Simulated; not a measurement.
# Cd2Sn2Rh6, a composed functional: a self-consistent calculation at fixed positions

Program: an electronic-structure code (development build), plane waves with its own PAW datasets. The cell is a known structure type with other elements put in, at an estimated volume. It was generated, and needn't be a real material.

## Input

Lengths are in Å, energies in eV and positions fractional. Keys for the starting density, mixing and convergence are left out.

```yaml
crystal:
  lattice:
    - [0.0, -3.42393768, 4.99530124]
    - [2.82682007, -1.93194609, -4.99530124]
    - [3.66039362, 1.93194609, 4.99530124]
  atoms:
    - { symbol: Cd, position: [0.6383, 0.3617, 0.0851] }
    - { symbol: Cd, position: [0.3617, 0.6383, 0.9149] }
    - { symbol: Sn, position: [0.8488, 0.1512, 0.4536] }
    - { symbol: Sn, position: [0.1512, 0.8488, 0.5464] }
    - { symbol: Rh, position: [0.04, 0.557, 0.744] }
    - { symbol: Rh, position: [0.443, 0.227, 0.744] }
    - { symbol: Rh, position: [0.773, 0.96, 0.744] }
    - { symbol: Rh, position: [0.96, 0.443, 0.256] }
    - { symbol: Rh, position: [0.557, 0.773, 0.256] }
    - { symbol: Rh, position: [0.227, 0.04, 0.256] }
kpoints:
  mp_grid: { grid: [4, 4, 4], shift: [0.0, 0.0, 0.0] }
magnetization:
  spin_polarized: false
scf:
  occupations: { method: fermi_dirac }
  lower_state_search: "off"
hamiltonian:
  pseudopotentials: { kind: paw }
  xc:
    exchange: { pbe: { weight: 1.0, kappa: 0.633, mu: 0.1301 } }
    correlation: { pbe: { weight: 1.0, beta: 0.0623 } }
basis:
  ecutwfc: 420
```

## Result

- Free energy: -66258.1473 eV per cell, -6625.8147 eV per atom (its zero depends on the PAW datasets)
- Energy extrapolated to zero smearing: -66258.0122 eV per cell
- Valence electrons: 170
- k-points at the start of the run: 14
- Spin: not polarised

Electrons near each atom are the smooth valence density's integral over a sphere (radii in Å: Cd 1.40, Sn 1.40, Rh 1.40). The spheres may overlap, only waves up to 11 Å⁻¹ are summed, and the values aren't ionic charges.

| Atom | Electrons |
|---|---|
| Cd 1 | 19.37 |
| Cd 2 | 19.37 |
| Sn 3 | 13.39 |
| Sn 4 | 13.39 |
| Rh 5 | 16.52 |
| Rh 6 | 16.52 |
| Rh 7 | 16.52 |
| Rh 8 | 16.52 |
| Rh 9 | 16.52 |
| Rh 10 | 16.52 |

Long-wave Fourier components of the smooth valence density, as its integral over the cell times exp(-iG·r), in electrons:

| h k l | d, Å | Re | Im |
|---|---|---|---|
| 0 0 1 | 5.464 | 4.52 | 0.00 |
| 1 0 0 | 4.995 | -3.96 | 0.00 |
| 0 1 0 | 4.995 | -3.96 | 0.00 |
| 1 -1 1 | 4.995 | -3.96 | 0.00 |
| 1 0 1 | 4.418 | -23.0 | 0.00 |
| 0 1 -1 | 4.418 | -23.0 | 0.00 |
| 1 -1 0 | 4.418 | -23.0 | 0.00 |
| 1 0 -1 | 3.229 | -31.5 | 0.00 |
| 0 1 1 | 3.229 | -31.5 | 0.00 |
| 1 -1 2 | 3.229 | -31.5 | 0.00 |
| 1 1 0 | 3.028 | 13.0 | 0.00 |
| 2 -1 1 | 3.028 | 13.0 | 0.00 |
| 1 -2 1 | 3.028 | 13.0 | 0.00 |
| 1 0 2 | 2.780 | 6.77 | 0.00 |

This state isn't known to be the ground state.
